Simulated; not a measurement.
# Sb2Te2Zr2, r2SCAN: a self-consistent calculation at fixed positions

Program: an electronic-structure code (development build), plane waves with its own PAW datasets. The cell is a known structure type with other elements put in, at an estimated volume. It was generated, and needn't be a real material.

## Input

Lengths are in Å, energies in eV and positions fractional. Keys for the starting density, mixing and convergence are left out.

```yaml
crystal:
  lattice:
    - [4.116432, 0.0, 0.0]
    - [0.0, 4.116432, 0.0]
    - [0.0, 0.0, 9.156026]
  atoms:
    - { symbol: Sb, position: [0.0, 0.0, 0.0] }
    - { symbol: Sb, position: [0.5, 0.5, 0.0] }
    - { symbol: Te, position: [0.0, 0.5, 0.628] }
    - { symbol: Te, position: [0.5, 0.0, 0.372] }
    - { symbol: Zr, position: [0.0, 0.5, 0.249] }
    - { symbol: Zr, position: [0.5, 0.0, 0.751] }
kpoints:
  mp_grid: { grid: [5, 5, 2], shift: [0.5, 0.5, 0.0] }
magnetization:
  spin_polarized: false
scf:
  occupations: { method: fermi_dirac }
  lower_state_search: "off"
hamiltonian:
  pseudopotentials: { kind: paw }
  xc: r2scan
basis:
  ecutwfc: 500
```

## Result

- Free energy: -35382.1030 eV per cell, -5897.0172 eV per atom (its zero depends on the PAW datasets)
- Energy extrapolated to zero smearing: -35382.0500 eV per cell
- Valence electrons: 86
- k-points at the start of the run: 12
- Spin: not polarised

Electrons near each atom are the smooth valence density's integral over a sphere (radii in Å: Sb 1.40, Te 1.40, Zr 1.40). The spheres may overlap, only waves up to 11 Å⁻¹ are summed, and the values aren't ionic charges.

| Atom | Electrons |
|---|---|
| Sb 1 | 13.30 |
| Sb 2 | 13.30 |
| Te 3 | 14.16 |
| Te 4 | 14.16 |
| Zr 5 | 9.84 |
| Zr 6 | 9.84 |

Long-wave Fourier components of the smooth valence density, as its integral over the cell times exp(-iG·r), in electrons:

| h k l | d, Å | Re | Im |
|---|---|---|---|
| 0 0 1 | 9.156 | 7.38 | 0.00 |
| 0 0 2 | 4.578 | 5.40 | 0.00 |
| 0 1 1 | 3.754 | 0.00 | -1.45 |
| 0 1 -1 | 3.754 | 0.00 | 1.45 |
| 1 0 1 | 3.754 | 0.00 | 1.45 |
| 1 0 -1 | 3.754 | 0.00 | -1.45 |
| 0 1 2 | 3.061 | 0.00 | 19.4 |
| 0 1 -2 | 3.061 | 0.00 | -19.4 |
| 1 0 2 | 3.061 | 0.00 | -19.4 |
| 1 0 -2 | 3.061 | 0.00 | 19.4 |
| 0 0 3 | 3.052 | 31.8 | 0.00 |
| 1 1 0 | 2.911 | -12.2 | 0.00 |
| 1 -1 0 | 2.911 | -12.2 | 0.00 |
| 1 1 1 | 2.774 | 28.7 | 0.00 |

This state isn't known to be the ground state.
